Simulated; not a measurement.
# Bi4La2Au2, PBE: a self-consistent calculation at fixed positions

Program: an electronic-structure code (development build), plane waves with its own PAW datasets. The cell is strained, with displaced atoms. It was generated, and needn't be a real material.

## Input

Lengths are in Å, energies in eV and positions fractional. Keys for the starting density, mixing and convergence are left out.

```yaml
crystal:
  lattice:
    - [4.599208, 0.11453, 0.047707]
    - [0.11453, 4.685062, 0.084195]
    - [0.102534, 0.180957, 10.008479]
  atoms:
    - { symbol: Bi, position: [0.266253, 0.233222, 0.786509] }
    - { symbol: Bi, position: [0.766867, 0.722033, 0.178782] }
    - { symbol: La, position: [0.740623, 0.764357, 0.768526] }
    - { symbol: La, position: [0.27358, 0.281178, 0.240293] }
    - { symbol: Bi, position: [0.753649, 0.265802, 0.504499] }
    - { symbol: Bi, position: [0.219438, 0.761996, 0.481063] }
    - { symbol: Au, position: [0.752869, 0.197817, 0.03236] }
    - { symbol: Au, position: [0.278442, 0.752009, 0.012757] }
kpoints:
  mp_grid: { grid: [4, 4, 2], shift: [0.5, 0.5, 0.0] }
magnetization:
  spin_polarized: false
scf:
  occupations: { method: fermi_dirac }
  lower_state_search: "off"
hamiltonian:
  pseudopotentials: { kind: paw }
  xc: pbe
basis:
  ecutwfc: 420
```

## Result

- Free energy: -88389.0891 eV per cell, -11048.6361 eV per atom (its zero depends on the PAW datasets)
- Energy extrapolated to zero smearing: -88389.0410 eV per cell
- Valence electrons: 120
- k-points at the start of the run: 16
- Spin: not polarised

Electrons near each atom are the smooth valence density's integral over a sphere (radii in Å: Bi 1.40, La 1.40, Au 1.40). The spheres may overlap, only waves up to 11 Å⁻¹ are summed, and the values aren't ionic charges.

| Atom | Electrons |
|---|---|
| Bi 1 | 12.90 |
| Bi 2 | 13.05 |
| La 3 | 8.23 |
| La 4 | 8.29 |
| Bi 5 | 12.88 |
| Bi 6 | 12.88 |
| Au 7 | 17.91 |
| Au 8 | 17.87 |

Long-wave Fourier components of the smooth valence density, as its integral over the cell times exp(-iG·r), in electrons:

| h k l | d, Å | Re | Im |
|---|---|---|---|
| 0 0 1 | 10.002 | 18.9 | -5.40 |
| 0 0 2 | 5.001 | 21.0 | -9.78 |
| 0 1 0 | 4.679 | 3.36 | 0.78 |
| 1 0 0 | 4.594 | -1.45 | 0.42 |
| 0 1 1 | 4.296 | 11.7 | 7.07 |
| 1 0 1 | 4.206 | 3.08 | 0.61 |
| 0 1 -1 | 4.182 | -2.64 | 0.03 |
| 1 0 -1 | 4.145 | -12.0 | 3.69 |
| 0 1 2 | 3.478 | 8.28 | 4.29 |
| 1 0 2 | 3.416 | 15.9 | 1.68 |
| 1 1 0 | 3.361 | 15.6 | 2.57 |
| 0 1 -2 | 3.358 | 0.70 | 3.37 |
| 1 0 -2 | 3.351 | -13.7 | 2.60 |
| 0 0 3 | 3.334 | -10.7 | -17.3 |

This state isn't known to be the ground state.
